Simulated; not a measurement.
# B2Al2Sr3, a composed functional: a self-consistent calculation at fixed positions

Program: an electronic-structure code (development build), plane waves with its own PAW datasets. The cell is a known structure type with other elements put in, at an estimated volume. It was generated, and needn't be a real material.

## Input

Lengths are in Å, energies in eV and positions fractional. Keys for the starting density, mixing and convergence are left out.

```yaml
crystal:
  lattice:
    - [0.0, 0.0, 4.635721]
    - [3.910338, 0.0, 0.0]
    - [1.955169, 9.123002, -2.31786]
  atoms:
    - { symbol: B, position: [0.361, 0.639, 0.722] }
    - { symbol: B, position: [0.639, 0.361, 0.278] }
    - { symbol: Al, position: [0.434, 0.066, 0.868] }
    - { symbol: Al, position: [0.566, 0.934, 0.132] }
    - { symbol: Sr, position: [0.0, 0.5, 0.0] }
    - { symbol: Sr, position: [0.185, 0.815, 0.37] }
    - { symbol: Sr, position: [0.815, 0.185, 0.63] }
kpoints:
  mp_grid: { grid: [3, 3, 1], shift: [0, 0, 0] }
magnetization:
  spin_polarized: false
scf:
  occupations: { method: cold, width: 0.0566 }
hamiltonian:
  pseudopotentials: { kind: paw }
  xc:
    exchange: pbe
    correlation: pbe
    exx: { coeff: 0.143, omega: 0.305 }
basis:
  ecutwfc: 420
```

## Result

The hybrid ran on the mesh above. Its free energy and density were then corrected to a 4×5×2 mesh, by adding the change that a PBE run showed between the two meshes.

- Free energy: -12022.3383 eV per cell, -1717.4769 eV per atom (its zero depends on the PAW datasets)
- Valence electrons: 42
- k-points at the start of the run: 5
- Spin: not polarised

Electrons near each atom are the smooth valence density's integral over a sphere (radii in Å: B 1.15, Al 1.40, Sr 1.40). The spheres may overlap, only waves up to 11 Å⁻¹ are summed, and the values aren't ionic charges.

| Atom | Electrons |
|---|---|
| B 1 | 2.37 |
| B 2 | 2.37 |
| Al 3 | 2.21 |
| Al 4 | 2.21 |
| Sr 5 | 8.10 |
| Sr 6 | 8.05 |
| Sr 7 | 8.05 |

Long-wave Fourier components of the smooth valence density, as its integral over the cell times exp(-iG·r), in electrons:

| h k l | d, Å | Re | Im |
|---|---|---|---|
| 0 0 1 | 9.123 | -0.79 | 0.00 |
| 0 0 2 | 4.561 | 1.38 | 0.00 |
| 1 0 -1 | 4.493 | 6.39 | 0.00 |
| 1 0 0 | 4.493 | 6.39 | 0.00 |
| 0 1 0 | 3.824 | -1.70 | 0.00 |
| 0 1 1 | 3.824 | -1.70 | 0.00 |
| 1 0 -2 | 3.687 | -2.39 | 0.00 |
| 1 0 1 | 3.687 | -2.41 | 0.00 |
| 0 1 2 | 3.289 | -11.4 | 0.00 |
| 0 1 -1 | 3.289 | -11.4 | 0.00 |
| 0 0 3 | 3.041 | 12.8 | 0.00 |
| 1 1 0 | 2.989 | 6.36 | 0.00 |
| 1 -1 -1 | 2.989 | 6.37 | 0.00 |
| 1 0 2 | 2.867 | 13.2 | 0.00 |

This state isn't known to be the ground state.
